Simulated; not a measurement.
# Na2Cr2S4, r2SCAN: a self-consistent calculation at fixed positions

Program: an electronic-structure code (development build), plane waves with its own PAW datasets. The cell is a slab in vacuum. It was generated, and needn't be a real material.

## Input

Lengths are in Å, energies in eV and positions fractional. Keys for the starting density, mixing and convergence are left out.

```yaml
crystal:
  lattice:
    - [3.638381, 0.0, 0.0]
    - [-1.779474, 6.590444, 0.0]
    - [0.0, 0.0, 22.29200355]
  atoms:
    - { symbol: Na, position: [0.673385, 0.469656, 0.41409912] }
    - { symbol: Na, position: [0.16099, 0.39831, 0.54943515] }
    - { symbol: Cr, position: [0.410749, 0.931602, 0.47985713] }
    - { symbol: Cr, position: [0.898398, 0.874575, 0.61869735] }
    - { symbol: S, position: [0.339995, 0.785989, 0.38130265] }
    - { symbol: S, position: [0.805898, 0.710728, 0.51768112] }
    - { symbol: S, position: [0.01714, 0.158628, 0.44252082] }
    - { symbol: S, position: [0.481596, 0.089994, 0.58320924] }
kpoints:
  mp_grid: { grid: [5, 3, 1], shift: [0.0, 0.0, 0.0] }
magnetization:
  spin_polarized: false
scf:
  occupations: { method: fermi_dirac }
  lower_state_search: "off"
hamiltonian:
  pseudopotentials: { kind: paw }
  xc: r2scan
efield:
  axis: 3
  dipole_correction: true
  amplitude: 0.1
basis:
  ecutwfc: 500
```

## Result

- Free energy: -13366.1741 eV per cell, -1670.7718 eV per atom (its zero depends on the PAW datasets)
- Energy extrapolated to zero smearing: -13365.9375 eV per cell
- Valence electrons: 70
- k-points at the start of the run: 8
- Spin: not polarised

Electrons near each atom are the smooth valence density's integral over a sphere (radii in Å: Na 1.40, Cr 1.40, S 1.32). The spheres may overlap, only waves up to 11 Å⁻¹ are summed, and the values aren't ionic charges.

| Atom | Electrons |
|---|---|
| Na 1 | 8.27 |
| Na 2 | 8.27 |
| Cr 3 | 13.14 |
| Cr 4 | 12.94 |
| S 5 | 5.08 |
| S 6 | 5.36 |
| S 7 | 5.25 |
| S 8 | 5.34 |

Long-wave Fourier components of the smooth valence density, as the integral over the cell of the density times exp(-iG·r), in electrons:

| h k l | d, Å | Re | Im |
|---|---|---|---|
| 0 0 1 | 22.292 | -61.0 | 3.22 |
| 0 0 2 | 11.146 | 38.4 | -4.13 |
| 0 0 3 | 7.431 | -12.9 | 1.91 |
| 0 1 0 | 6.590 | 12.9 | 10.6 |
| 0 1 1 | 6.320 | -12.5 | -0.99 |
| 0 1 -1 | 6.320 | -8.69 | -14.7 |
| 0 1 2 | 5.673 | 8.03 | -7.86 |
| 0 1 -2 | 5.673 | 2.81 | 11.0 |
| 0 0 4 | 5.573 | -5.38 | 2.30 |
| 0 1 3 | 4.931 | -2.21 | 9.42 |
| 0 1 -3 | 4.931 | 0.61 | -2.09 |
| 0 0 5 | 4.458 | 11.6 | -6.09 |
| 0 1 4 | 4.255 | -1.54 | -1.23 |
| 0 1 -4 | 4.255 | 1.23 | -7.01 |

This state isn't known to be the ground state. Spin polarisation was switched off, and a magnetic state may lie much lower.
